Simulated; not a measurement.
# Fe2C2O6, PBE: a self-consistent calculation at fixed positions

Program: an electronic-structure code (development build), plane waves with its own PAW datasets. The cell matches entry 9015555 of the Crystallography Open Database, at 1.024 times its volume per atom.

## Input

Lengths are in Å, energies in eV and positions fractional. Keys for the starting density, mixing and convergence are left out.

```yaml
crystal:
  lattice:
    - [2.20061592, 1.27052185, 4.2933931]
    - [-2.20061592, 1.27052185, 4.2933931]
    - [0.0, -2.54105378, 4.2933931]
  atoms:
    - { symbol: Fe, position: [0.0, 0.0, 0.0] }
    - { symbol: Fe, position: [0.5, 0.5, 0.5] }
    - { symbol: C, position: [0.25, 0.25, 0.25] }
    - { symbol: C, position: [0.75, 0.75, 0.75] }
    - { symbol: O, position: [0.5384, 0.9616, 0.25] }
    - { symbol: O, position: [0.25, 0.5384, 0.9616] }
    - { symbol: O, position: [0.9616, 0.25, 0.5384] }
    - { symbol: O, position: [0.4616, 0.0384, 0.75] }
    - { symbol: O, position: [0.75, 0.4616, 0.0384] }
    - { symbol: O, position: [0.0384, 0.75, 0.4616] }
kpoints:
  mp_grid: { grid: [5, 5, 5], shift: [0.0, 0.0, 0.0] }
magnetization:
  spin_polarized: false
scf:
  occupations: { method: fermi_dirac, width: 0.0232 }
hamiltonian:
  pseudopotentials: { kind: paw }
  xc: pbe
basis:
  ecutwfc: 420
```

## Result

- Free energy: -12861.7573 eV per cell, -1286.1757 eV per atom (its zero depends on the PAW datasets)
- Energy extrapolated to zero smearing: -12861.7573 eV per cell
- Valence electrons: 76
- k-points at the start of the run: 19
- Spin: not polarised

Electrons near each atom are the smooth valence density's integral over a sphere (radii in Å: Fe 1.40, C 1.06, O 0.95). The spheres may overlap, only waves up to 11 Å⁻¹ are summed, and the values aren't ionic charges.

| Atom | Electrons |
|---|---|
| Fe 1 | 17.16 |
| Fe 2 | 17.16 |
| C 3 | 6.21 |
| C 4 | 6.21 |
| O 5 | 6.09 |
| O 6 | 6.09 |
| O 7 | 6.09 |
| O 8 | 6.09 |
| O 9 | 6.09 |
| O 10 | 6.09 |

Long-wave Fourier components of the smooth valence density, as its integral over the cell times exp(-iG·r), in electrons:

| h k l | d, Å | Re | Im |
|---|---|---|---|
| 0 1 1 | 3.280 | 14.6 | 0.00 |
| 1 0 1 | 3.280 | 14.6 | 0.00 |
| 1 1 0 | 3.280 | 14.6 | 0.00 |
| 2 1 1 | 2.460 | 27.3 | 0.00 |
| 1 1 2 | 2.460 | 27.3 | 0.00 |
| 1 2 1 | 2.460 | 27.3 | 0.00 |
| 0 1 -1 | 2.201 | 11.8 | 0.00 |
| 1 0 -1 | 2.201 | 11.8 | 0.00 |
| 1 -1 0 | 2.201 | 11.8 | 0.00 |
| 2 2 2 | 2.147 | -4.36 | 0.00 |
| 0 1 2 | 1.958 | -14.2 | 0.00 |
| 1 0 2 | 1.958 | 14.2 | 0.00 |
| 1 2 0 | 1.958 | -14.2 | 0.00 |
| 2 0 1 | 1.958 | -14.2 | 0.00 |

This state isn't known to be the ground state.
